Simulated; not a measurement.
# Fe2P4, PBE: a self-consistent calculation at fixed positions

Program: an electronic-structure code (development build), plane waves with its own PAW datasets. The cell is a known structure type with other elements put in, then strained and with its atoms displaced. It was generated, and needn't be a real material.

## Input

Lengths are in Å, energies in eV and positions fractional. Keys for the starting density, mixing and convergence are left out.

```yaml
crystal:
  lattice:
    - [5.199393, -0.00356, -0.062822]
    - [-0.00402, 5.930009, -0.042144]
    - [-0.034155, -0.020293, 2.787944]
  atoms:
    - { symbol: Fe, position: [0.975644, 0.004178, 0.998896] }
    - { symbol: Fe, position: [0.511167, 0.485963, 0.49922] }
    - { symbol: P, position: [0.161735, 0.380655, 0.041229] }
    - { symbol: P, position: [0.840931, 0.626696, 0.991791] }
    - { symbol: P, position: [0.689289, 0.139282, 0.433258] }
    - { symbol: P, position: [0.349781, 0.863751, 0.493327] }
kpoints:
  mp_grid: { grid: [4, 3, 6], shift: [0.5, 0.5, 0.0] }
magnetization:
  spin_polarized: false
scf:
  occupations: { method: fermi_dirac }
  lower_state_search: "off"
hamiltonian:
  pseudopotentials: { kind: paw }
  xc: pbe
basis:
  ecutwfc: 420
```

## Result

- Free energy: -11985.9027 eV per cell, -1997.6504 eV per atom (its zero depends on the PAW datasets)
- Energy extrapolated to zero smearing: -11985.8756 eV per cell
- Valence electrons: 52
- k-points at the start of the run: 36
- Spin: not polarised

Electrons near each atom are the smooth valence density's integral over a sphere (radii in Å: Fe 1.40, P 1.39). The spheres may overlap, only waves up to 11 Å⁻¹ are summed, and the values aren't ionic charges.

| Atom | Electrons |
|---|---|
| Fe 1 | 16.24 |
| Fe 2 | 16.21 |
| P 3 | 4.69 |
| P 4 | 4.73 |
| P 5 | 4.91 |
| P 6 | 4.43 |

Long-wave Fourier components of the smooth valence density, as its integral over the cell times exp(-iG·r), in electrons:

| h k l | d, Å | Re | Im |
|---|---|---|---|
| 0 1 0 | 5.929 | -0.44 | -1.60 |
| 1 0 0 | 5.198 | 0.24 | 3.57 |
| 1 -1 0 | 3.912 | 21.6 | 0.91 |
| 1 1 0 | 3.906 | 22.6 | 1.83 |
| 0 2 0 | 2.965 | 22.0 | 1.36 |
| 0 0 1 | 2.787 | 0.08 | -0.97 |
| 2 0 0 | 2.599 | 18.0 | 2.06 |
| 1 -2 0 | 2.577 | -3.50 | 4.81 |
| 1 2 0 | 2.574 | 3.97 | -0.45 |
| 0 1 -1 | 2.537 | 18.1 | 0.69 |
| 0 1 1 | 2.509 | 17.0 | 0.60 |
| 1 0 -1 | 2.482 | 22.2 | 0.65 |
| 1 0 1 | 2.432 | 21.8 | 1.00 |
| 2 -1 0 | 2.382 | 1.83 | 5.34 |

This state isn't known to be the ground state.
